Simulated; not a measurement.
# CdC4F6, r2SCAN: a self-consistent calculation at fixed positions

Program: an electronic-structure code (development build), plane waves with its own PAW datasets. The cell is a known structure type with other elements put in, then strained and with its atoms displaced. It was generated, and needn't be a real material.

## Input

Lengths are in Å, energies in eV and positions fractional. Keys for the starting density, mixing and convergence are left out.

```yaml
crystal:
  lattice:
    - [4.934511, 0.01046, 0.017713]
    - [-1.672575, 5.451209, 0.015817]
    - [-2.091296, -2.309086, 5.532478]
  atoms:
    - { symbol: Cd, position: [0.99748, 0.012252, 0.987201] }
    - { symbol: C, position: [0.242334, 0.129947, 0.826814] }
    - { symbol: C, position: [0.801859, 0.876677, 0.190415] }
    - { symbol: F, position: [0.402097, 0.030011, 0.756367] }
    - { symbol: F, position: [0.603133, 0.986458, 0.239617] }
    - { symbol: C, position: [0.168913, 0.322626, 0.712844] }
    - { symbol: C, position: [0.805864, 0.659176, 0.24996] }
    - { symbol: F, position: [0.328945, 0.39389, 0.615965] }
    - { symbol: F, position: [0.680136, 0.573928, 0.366074] }
    - { symbol: F, position: [0.041432, 0.482379, 0.789457] }
    - { symbol: F, position: [0.992566, 0.556937, 0.242691] }
kpoints:
  mp_grid: { grid: [4, 4, 3], shift: [0.0, 0.0, 0.5] }
magnetization:
  spin_polarized: false
scf:
  occupations: { method: fermi_dirac }
  lower_state_search: "off"
hamiltonian:
  pseudopotentials: { kind: paw }
  xc: r2scan
basis:
  ecutwfc: 500
```

## Result

- Free energy: -14122.5450 eV per cell, -1283.8677 eV per atom (its zero depends on the PAW datasets)
- Energy extrapolated to zero smearing: -14122.5450 eV per cell
- Valence electrons: 78
- k-points at the start of the run: 26
- Spin: not polarised

Electrons near each atom are the smooth valence density's integral over a sphere (radii in Å: Cd 1.40, C 1.06, F 0.96). The spheres may overlap, only waves up to 11 Å⁻¹ are summed, and the values aren't ionic charges.

| Atom | Electrons |
|---|---|
| Cd 1 | 19.20 |
| C 2 | 5.18 |
| C 3 | 4.64 |
| F 4 | 7.01 |
| F 5 | 6.83 |
| C 6 | 5.82 |
| C 7 | 6.40 |
| F 8 | 7.05 |
| F 9 | 7.04 |
| F 10 | 6.87 |
| F 11 | 7.01 |

Long-wave Fourier components of the smooth valence density, as its integral over the cell times exp(-iG·r), in electrons:

| h k l | d, Å | Re | Im |
|---|---|---|---|
| 0 0 1 | 5.549 | 12.9 | 0.40 |
| 0 1 0 | 5.045 | 8.27 | -1.76 |
| 0 1 -1 | 4.736 | 6.26 | -2.01 |
| 1 0 -1 | 4.423 | -5.89 | 0.00 |
| 1 0 0 | 4.259 | 16.2 | -0.66 |
| 1 -1 0 | 4.206 | 14.7 | -0.86 |
| 1 -1 -1 | 3.542 | 9.33 | 0.49 |
| 1 -1 1 | 3.189 | 5.05 | 2.78 |
| 0 1 1 | 3.179 | 36.2 | 1.80 |
| 1 1 -1 | 3.145 | 9.96 | -0.52 |
| 1 0 -2 | 2.987 | 15.0 | -4.40 |
| 0 1 -2 | 2.951 | 15.3 | -2.48 |
| 1 0 1 | 2.839 | 38.8 | 0.67 |
| 0 0 2 | 2.775 | -13.5 | 3.22 |

This state isn't known to be the ground state.
